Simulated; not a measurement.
# La2AuC4, RPBE: a self-consistent calculation at fixed positions

Program: an electronic-structure code (development build), plane waves with its own PAW datasets. The cell is a known structure type with other elements put in, then strained and with its atoms displaced. It was generated, and needn't be a real material.

## Input

Lengths are in Å, energies in eV and positions fractional. Keys for the starting density, mixing and convergence are left out.

```yaml
crystal:
  lattice:
    - [0.043983, 4.06778, -0.005497]
    - [4.14982, 0.043983, -0.033568]
    - [2.149136, 2.064435, -6.253443]
  atoms:
    - { symbol: La, position: [0.359519, 0.34803, 0.298877] }
    - { symbol: La, position: [0.65421, 0.653666, 0.702577] }
    - { symbol: Au, position: [0.997448, 0.995378, 0.004716] }
    - { symbol: C, position: [0.497521, 0.004763, 0.997499] }
    - { symbol: C, position: [0.996408, 0.520067, 0.993578] }
    - { symbol: C, position: [0.747294, 0.253483, 0.508582] }
    - { symbol: C, position: [0.245024, 0.767636, 0.509745] }
kpoints:
  mp_grid: { grid: [5, 5, 3], shift: [0.0, 0.0, 0.0] }
magnetization:
  spin_polarized: false
scf:
  occupations: { method: fermi_dirac, width: 0.0202 }
  lower_state_search: "off"
hamiltonian:
  pseudopotentials: { kind: paw }
  xc: rpbe
basis:
  ecutwfc: 420
```

## Result

- Free energy: -26681.8430 eV per cell, -3811.6919 eV per atom (its zero depends on the PAW datasets)
- Energy extrapolated to zero smearing: -26681.8398 eV per cell
- Valence electrons: 57
- k-points at the start of the run: 38
- Spin: not polarised

Electrons near each atom are the smooth valence density's integral over a sphere (radii in Å: La 1.40, Au 1.40, C 1.06). The spheres may overlap, only waves up to 11 Å⁻¹ are summed, and the values aren't ionic charges.

| Atom | Electrons |
|---|---|
| La 1 | 8.51 |
| La 2 | 8.58 |
| Au 3 | 18.35 |
| C 4 | 3.69 |
| C 5 | 3.66 |
| C 6 | 3.55 |
| C 7 | 3.57 |

Long-wave Fourier components of the smooth valence density, as its integral over the cell times exp(-iG·r), in electrons:

| h k l | d, Å | Re | Im |
|---|---|---|---|
| 0 0 1 | 6.233 | 11.5 | 0.16 |
| 0 1 1 | 3.956 | 6.45 | 0.29 |
| 0 1 0 | 3.917 | 7.47 | 0.71 |
| 1 0 1 | 3.869 | 7.05 | 0.22 |
| 1 0 0 | 3.864 | 6.91 | 0.56 |
| 0 0 2 | 3.117 | 14.5 | -0.94 |
| 0 1 2 | 2.960 | 19.1 | -0.41 |
| 1 1 1 | 2.936 | 10.1 | 0.36 |
| 0 1 -1 | 2.912 | 18.4 | 0.94 |
| 1 0 2 | 2.910 | 18.5 | -0.75 |
| 1 0 -1 | 2.903 | 18.3 | 0.21 |
| 1 -1 0 | 2.874 | 9.81 | -1.29 |
| 1 1 2 | 2.670 | 8.52 | -0.66 |
| 1 1 0 | 2.642 | 8.35 | 0.62 |

This state isn't known to be the ground state.
